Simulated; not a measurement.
# O12Nd2Mo2Ba3K, a composed functional: a self-consistent calculation at fixed positions

Program: an electronic-structure code (development build), plane waves with its own PAW datasets. The cell is a crystal's, with a point defect. It was generated, and needn't be a real material.

## Input

Lengths are in Å, energies in eV and positions fractional. Keys for the starting density, mixing and convergence are left out.

```yaml
crystal:
  lattice:
    - [6.079776, 5.903591, 0.003896]
    - [3.159832, -3.08032, -4.305828]
    - [-3.014661, 2.915173, -4.109124]
  atoms:
    - { symbol: O, position: [0.501225, 0.232544, 0.234919] }
    - { symbol: O, position: [0.002827, 0.732845, 0.731302] }
    - { symbol: O, position: [0.000869, 0.265321, 0.263244] }
    - { symbol: O, position: [0.499646, 0.771179, 0.767805] }
    - { symbol: O, position: [0.457552, 0.235982, 0.769417] }
    - { symbol: O, position: [0.951971, 0.732078, 0.268796] }
    - { symbol: O, position: [0.042707, 0.27155, 0.734964] }
    - { symbol: O, position: [0.544761, 0.765581, 0.235937] }
    - { symbol: Nd, position: [0.003938, 0.002432, 0.992894], spin: 3.0 }
    - { symbol: Nd, position: [0.502838, 0.500135, 0.499112], spin: 3.0 }
    - { symbol: Mo, position: [0.496504, 0.99916, 0.998723], spin: 2.0 }
    - { symbol: Mo, position: [0.000663, 0.503956, 0.495618], spin: 2.0 }
    - { symbol: O, position: [0.781753, 0.466933, 0.522723] }
    - { symbol: O, position: [0.282195, 0.971178, 0.021284] }
    - { symbol: O, position: [0.717452, 0.027395, 0.981357] }
    - { symbol: O, position: [0.218589, 0.529062, 0.478586] }
    - { symbol: Ba, position: [0.248614, 0.497312, 0.985715] }
    - { symbol: K, position: [0.746162, 0.995842, 0.488378] }
    - { symbol: Ba, position: [0.256726, 0.005842, 0.512483] }
    - { symbol: Ba, position: [0.752465, 0.501823, 0.013403] }
kpoints:
  mp_grid: { grid: [2, 3, 3], shift: [0.0, 0.5, 0.0] }
magnetization:
  spin_polarized: true
scf:
  occupations: { method: fermi_dirac }
hamiltonian:
  pseudopotentials: { kind: paw }
  xc:
    exchange: { pbe: { weight: 1.0, kappa: 0.938, mu: 0.1775 } }
    correlation: pbe
basis:
  ecutwfc: 420
```

## Result

- Free energy: -50484.2801 eV per cell, -2524.2140 eV per atom (its zero depends on the PAW datasets)
- Energy extrapolated to zero smearing: -50484.1504 eV per cell
- Valence electrons: 167
- k-points at the start of the run: 10
- Spin: collinear
- Total spin moment of the cell: about 6.8 μB

Electrons near each atom are the smooth valence density's integral over a sphere (radii in Å: O 0.95, Nd 1.40, Mo 1.40, Ba 1.40, K 1.40). The spheres may overlap, only waves up to 11 Å⁻¹ are summed, and the values aren't ionic charges. The spin moments are the program's own, from other spheres that don't overlap.

| Atom | Electrons | Spin moment, μB |
|---|---|---|
| O 1 | 5.69 | -0.02 |
| O 2 | 5.70 | -0.02 |
| O 3 | 5.68 | -0.02 |
| O 4 | 5.71 | -0.01 |
| O 5 | 5.68 | -0.01 |
| O 6 | 5.66 | -0.01 |
| O 7 | 5.67 | -0.01 |
| O 8 | 5.65 | -0.02 |
| Nd 9 | 11.73 | 2.82 |
| Nd 10 | 11.73 | 2.82 |
| Mo 11 | 13.62 | 0.19 |
| Mo 12 | 13.57 | 0.20 |
| O 13 | 5.71 | -0.01 |
| O 14 | 5.76 | -0.01 |
| O 15 | 5.69 | -0.01 |
| O 16 | 5.73 | -0.01 |
| Ba 17 | 7.39 | 0.01 |
| K 18 | 7.88 | 0.00 |
| Ba 19 | 7.38 | 0.01 |
| Ba 20 | 7.37 | 0.00 |

Long-wave Fourier components of the smooth valence density, as its integral over the cell times exp(-iG·r), in electrons:

| h k l | d, Å | Re | Im |
|---|---|---|---|
| 1 0 0 | 8.471 | -0.45 | -0.48 |
| 0 1 0 | 6.163 | 0.07 | -0.05 |
| 0 0 1 | 5.868 | -0.25 | 0.16 |
| 1 1 0 | 5.029 | -13.4 | 0.07 |
| 1 -1 0 | 4.939 | -8.17 | 0.12 |
| 1 0 -1 | 4.875 | -14.8 | -1.53 |
| 1 0 1 | 4.774 | -3.84 | -1.14 |
| 0 1 -1 | 4.297 | 35.6 | -1.09 |
| 2 0 0 | 4.235 | 34.7 | -0.35 |
| 0 1 1 | 4.204 | 36.6 | -0.05 |
| 1 1 -1 | 3.879 | 0.28 | -2.62 |
| 1 -1 1 | 3.788 | 0.24 | -0.96 |
| 1 -1 -1 | 3.770 | 0.04 | -0.83 |
| 1 1 1 | 3.761 | 0.14 | -1.48 |

This state isn't known to be the ground state. An open f shell has many self-consistent states, and a run often ends in a higher one.
